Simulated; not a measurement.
# O3SrHf, a composed functional: a self-consistent calculation at fixed positions

Program: an electronic-structure code (development build), plane waves with its own PAW datasets. The cell matches entry 1010425 of the Crystallography Open Database, at 1.043 times its volume per atom.

## Input

Lengths are in Å, energies in eV and positions fractional. Keys for the starting density, mixing and convergence are left out.

```yaml
crystal:
  lattice:
    - [4.126008, 0.0, 0.0]
    - [0.0, 4.126008, 0.0]
    - [0.0, 0.0, 4.126008]
  atoms:
    - { symbol: O, position: [0.5, 0.0, 0.0] }
    - { symbol: O, position: [0.0, 0.5, 0.0] }
    - { symbol: O, position: [0.0, 0.0, 0.5] }
    - { symbol: Sr, position: [0.5, 0.5, 0.5] }
    - { symbol: Hf, position: [0.0, 0.0, 0.0] }
kpoints:
  mp_grid: { grid: [4, 4, 4], shift: [0.0, 0.0, 0.0] }
magnetization:
  spin_polarized: false
scf:
  occupations: { method: fermi_dirac }
  lower_state_search: "off"
hamiltonian:
  pseudopotentials: { kind: paw }
  xc: { exchange: { slater: 0.14, rpbe: 0.86 }, correlation: pbesol }
basis:
  ecutwfc: 420
```

## Result

- Free energy: -20948.7841 eV per cell, -4189.7568 eV per atom (its zero depends on the PAW datasets)
- Energy extrapolated to zero smearing: -20948.7841 eV per cell
- Valence electrons: 54
- k-points at the start of the run: 10
- Spin: not polarised

Electrons near each atom are the smooth valence density's integral over a sphere (radii in Å: O 0.95, Sr 1.40, Hf 1.40). The spheres may overlap, only waves up to 11 Å⁻¹ are summed, and the values aren't ionic charges.

| Atom | Electrons |
|---|---|
| O 1 | 5.76 |
| O 2 | 5.76 |
| O 3 | 5.76 |
| Sr 4 | 7.97 |
| Hf 5 | 24.57 |

Long-wave Fourier components of the smooth valence density, as its integral over the cell times exp(-iG·r), in electrons:

| h k l | d, Å | Re | Im |
|---|---|---|---|
| 0 0 1 | 4.126 | 19.5 | 0.00 |
| 0 1 0 | 4.126 | 19.5 | 0.00 |
| 1 0 0 | 4.126 | 19.5 | 0.00 |
| 0 1 1 | 2.917 | 17.0 | 0.00 |
| 0 1 -1 | 2.917 | 17.0 | 0.00 |
| 1 0 1 | 2.917 | 17.0 | 0.00 |
| 1 0 -1 | 2.917 | 17.0 | 0.00 |
| 1 1 0 | 2.917 | 17.0 | 0.00 |
| 1 -1 0 | 2.917 | 17.0 | 0.00 |
| 1 1 1 | 2.382 | -0.06 | 0.00 |
| 1 1 -1 | 2.382 | -0.06 | 0.00 |
| 1 -1 1 | 2.382 | -0.06 | 0.00 |
| 1 -1 -1 | 2.382 | -0.06 | 0.00 |
| 0 0 2 | 2.063 | 24.7 | 0.00 |

This state isn't known to be the ground state.
